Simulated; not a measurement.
# YV2O8K3, LDA: a self-consistent calculation at fixed positions

Program: an electronic-structure code (development build), plane waves with its own PAW datasets. The cell is strained, with displaced atoms. It was generated, and needn't be a real material.

## Input

Lengths are in Å, energies in eV and positions fractional. Keys for the starting density, mixing and convergence are left out.

```yaml
crystal:
  lattice:
    - [5.81345279, -0.07637229, -0.0466268]
    - [-2.97286678, 4.94376198, -0.07603718]
    - [-0.06040842, -0.14862827, 7.50630546]
  atoms:
    - { symbol: "Y", position: [0.01656408, 0.01362765, 0.47991174] }
    - { symbol: V, position: [0.68363194, 0.33844572, 0.75269304] }
    - { symbol: V, position: [0.30914039, 0.65397566, 0.25061709] }
    - { symbol: O, position: [0.68055362, 0.34192516, 0.96811241] }
    - { symbol: O, position: [0.33042673, 0.6823135, 0.04031411] }
    - { symbol: O, position: [0.36096716, 0.20060705, 0.68134418] }
    - { symbol: O, position: [0.83611205, 0.19981287, 0.68218065] }
    - { symbol: O, position: [0.809508, 0.62472577, 0.67923344] }
    - { symbol: O, position: [0.18957609, 0.35394987, 0.33876864] }
    - { symbol: O, position: [0.17250562, 0.80803519, 0.3221213] }
    - { symbol: O, position: [0.63570429, 0.81567191, 0.33048472] }
    - { symbol: K, position: [0.67070658, 0.33663703, 0.28859964] }
    - { symbol: K, position: [0.3153865, 0.66332189, 0.70769236] }
    - { symbol: K, position: [0.98186395, 0.98792263, 0.00962023] }
kpoints:
  mp_grid: { grid: [4, 4, 3], shift: [0.5, 0.5, 0.5] }
magnetization:
  spin_polarized: false
scf:
  occupations: { method: fermi_dirac }
  lower_state_search: "off"
hamiltonian:
  pseudopotentials: { kind: paw }
  xc: lda
total_charge: 1
basis:
  ecutwfc: 420
```

## Result

- Free energy: -18415.6402 eV per cell, -1315.4029 eV per atom (its zero depends on the PAW datasets)
- Energy extrapolated to zero smearing: -18415.5210 eV per cell
- Valence electrons: 111
- k-points at the start of the run: 24
- Spin: not polarised

Electrons near each atom are the smooth valence density's integral over a sphere (radii in Å: Y 1.40, V 1.40, O 0.95, K 1.40). The spheres may overlap, only waves up to 11 Å⁻¹ are summed, and the values aren't ionic charges.

| Atom | Electrons |
|---|---|
| Y 1 | 9.20 |
| V 2 | 16.80 |
| V 3 | 16.25 |
| O 4 | 5.67 |
| O 5 | 5.71 |
| O 6 | 5.70 |
| O 7 | 5.84 |
| O 8 | 5.86 |
| O 9 | 5.83 |
| O 10 | 5.89 |
| O 11 | 5.71 |
| K 12 | 7.88 |
| K 13 | 7.87 |
| K 14 | 7.78 |

Long-wave Fourier components of the smooth valence density, as its integral over the cell times exp(-iG·r), in electrons:

| h k l | d, Å | Re | Im |
|---|---|---|---|
| 0 0 1 | 7.501 | -9.64 | -1.39 |
| 1 -1 0 | 5.059 | -7.68 | -0.39 |
| 1 0 0 | 4.941 | -2.20 | -0.52 |
| 0 1 0 | 4.901 | -8.93 | -0.81 |
| 1 -1 1 | 4.206 | 10.7 | -2.20 |
| 1 0 -1 | 4.193 | 14.0 | 3.17 |
| 1 -1 -1 | 4.183 | -23.4 | 0.52 |
| 0 1 -1 | 4.181 | -22.6 | 3.57 |
| 1 0 1 | 4.062 | -23.5 | 1.77 |
| 0 1 1 | 4.029 | 14.8 | -0.72 |
| 0 0 2 | 3.751 | -25.7 | 1.82 |
| 1 0 -2 | 3.038 | 16.0 | -0.55 |
| 0 1 -2 | 3.038 | 19.0 | -0.51 |
| 1 -1 2 | 3.022 | 18.5 | 2.71 |

This state isn't known to be the ground state.
